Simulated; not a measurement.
# Au5Ca, PBE with spin-orbit coupling: a self-consistent calculation at fixed positions

Program: an electronic-structure code (development build), plane waves with its own PAW datasets. The cell is a known structure type with other elements put in, at an estimated volume. It was generated, and needn't be a real material.

## Input

Lengths are in Å, energies in eV and positions fractional. Keys for the starting density, mixing and convergence are left out.

```yaml
crystal:
  lattice:
    - [5.476628, 0.0, 0.0]
    - [-2.738314, 4.742901, 0.0]
    - [0.0, 0.0, 4.493467]
  atoms:
    - { symbol: Au, position: [0.3333, 0.6667, 0.0] }
    - { symbol: Au, position: [0.6666, 0.3333, 0.0] }
    - { symbol: Ca, position: [0.0, 0.0, 0.0] }
    - { symbol: Au, position: [0.5, 0.0, 0.5] }
    - { symbol: Au, position: [0.5, 0.5, 0.5] }
    - { symbol: Au, position: [0.0, 0.5, 0.5] }
kpoints:
  mp_grid: { grid: [4, 4, 4], shift: [0.0, 0.0, 0.0] }
magnetization:
  noncollinear: true
  spin_orbit: true
scf:
  occupations: { method: fermi_dirac }
hamiltonian:
  pseudopotentials: { kind: paw_fr }
  xc: pbe
basis:
  ecutwfc: 420
```

## Result

- Free energy: -67753.1343 eV per cell, -11292.1891 eV per atom (its zero depends on the PAW datasets)
- Energy extrapolated to zero smearing: -67753.0821 eV per cell
- Valence electrons: 105
- k-points at the start of the run: 21
- Spin: spinor wavefunctions, with every site's spin moment under 0.01 μB

Electrons near each atom are the smooth valence density's integral over a sphere (radii in Å: Au 1.40, Ca 1.40). The spheres may overlap, only waves up to 11 Å⁻¹ are summed, and the values aren't ionic charges.

| Atom | Electrons |
|---|---|
| Au 1 | 17.98 |
| Au 2 | 17.98 |
| Ca 3 | 8.37 |
| Au 4 | 18.00 |
| Au 5 | 18.01 |
| Au 6 | 18.01 |

Long-wave Fourier components of the smooth valence density, as the integral over the cell of the density times exp(-iG·r), in electrons:

| h k l | d, Å | Re | Im |
|---|---|---|---|
| 0 1 0 | 4.743 | -23.5 | 0.00 |
| 1 0 0 | 4.743 | -23.5 | 0.00 |
| 1 -1 0 | 4.743 | -23.5 | 0.00 |
| 0 0 1 | 4.494 | -7.74 | 0.00 |
| 0 1 1 | 3.262 | 5.95 | 0.00 |
| 0 1 -1 | 3.262 | 5.95 | 0.00 |
| 1 0 1 | 3.262 | 5.94 | 0.00 |
| 1 0 -1 | 3.262 | 5.94 | 0.00 |
| 1 -1 1 | 3.262 | 5.94 | 0.00 |
| 1 -1 -1 | 3.262 | 5.94 | 0.00 |
| 1 1 0 | 2.738 | 15.7 | 0.01 |
| 1 -2 0 | 2.738 | 15.7 | 0.01 |
| 2 -1 0 | 2.738 | 15.7 | 0.01 |
| 0 2 0 | 2.372 | 22.5 | 0.00 |

This state isn't known to be the ground state.
